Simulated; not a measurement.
# Sn2Ba2Zn2, PBE: a self-consistent calculation at fixed positions

Program: an electronic-structure code (development build), plane waves with its own PAW datasets. The cell is strained, with displaced atoms. It was generated, and needn't be a real material.

## Input

Lengths are in Å, energies in eV and positions fractional. Keys for the starting density, mixing and convergence are left out.

```yaml
crystal:
  lattice:
    - [2.406539, 4.175621, 0.002128]
    - [-2.409469, 4.177313, -0.001101]
    - [0.006762, 0.001242, 10.124816]
  atoms:
    - { symbol: Sn, position: [0.357111, 0.342878, 0.260247] }
    - { symbol: Sn, position: [0.715032, 0.650377, 0.738071] }
    - { symbol: Ba, position: [0.976279, 0.994328, 0.024732] }
    - { symbol: Ba, position: [0.961864, 0.025076, 0.499203] }
    - { symbol: Zn, position: [0.335896, 0.354504, 0.747023] }
    - { symbol: Zn, position: [0.656911, 0.686819, 0.24179] }
kpoints:
  mp_grid: { grid: [4, 4, 2], shift: [0.5, 0.5, 0.5] }
magnetization:
  spin_polarized: false
scf:
  occupations: { method: cold, width: 0.0124 }
  lower_state_search: "off"
hamiltonian:
  pseudopotentials: { kind: paw }
  xc: pbe
basis:
  ecutwfc: 420
```

## Result

- Free energy: -30588.4693 eV per cell, -5098.0782 eV per atom (its zero depends on the PAW datasets)
- Energy extrapolated to zero smearing: -30588.4692 eV per cell
- Valence electrons: 72
- k-points at the start of the run: 16
- Spin: not polarised

Electrons near each atom are the smooth valence density's integral over a sphere (radii in Å: Sn 1.40, Ba 1.40, Zn 1.40). The spheres may overlap, only waves up to 11 Å⁻¹ are summed, and the values aren't ionic charges.

| Atom | Electrons |
|---|---|
| Sn 1 | 12.30 |
| Sn 2 | 12.27 |
| Ba 3 | 7.33 |
| Ba 4 | 7.36 |
| Zn 5 | 11.12 |
| Zn 6 | 11.15 |

Long-wave Fourier components of the smooth valence density, as the integral over the cell of the density times exp(-iG·r), in electrons:

| h k l | d, Å | Re | Im |
|---|---|---|---|
| 0 0 1 | 10.125 | -1.59 | -1.38 |
| 0 0 2 | 5.062 | -30.7 | -3.64 |
| 1 1 0 | 4.176 | -8.40 | 4.55 |
| 0 1 0 | 4.173 | -10.8 | 0.35 |
| 1 0 0 | 4.171 | -8.56 | 3.89 |
| 1 1 1 | 3.861 | 0.57 | -2.62 |
| 1 1 -1 | 3.861 | 0.12 | 2.32 |
| 0 1 -1 | 3.860 | 0.66 | 4.73 |
| 1 0 1 | 3.858 | -0.80 | 3.47 |
| 0 1 1 | 3.857 | 0.74 | -1.76 |
| 1 0 -1 | 3.855 | 1.59 | -3.69 |
| 0 0 3 | 3.375 | 2.34 | -1.97 |
| 1 1 2 | 3.222 | 21.5 | -1.68 |
| 0 1 -2 | 3.222 | 23.3 | -0.90 |

This state isn't known to be the ground state.
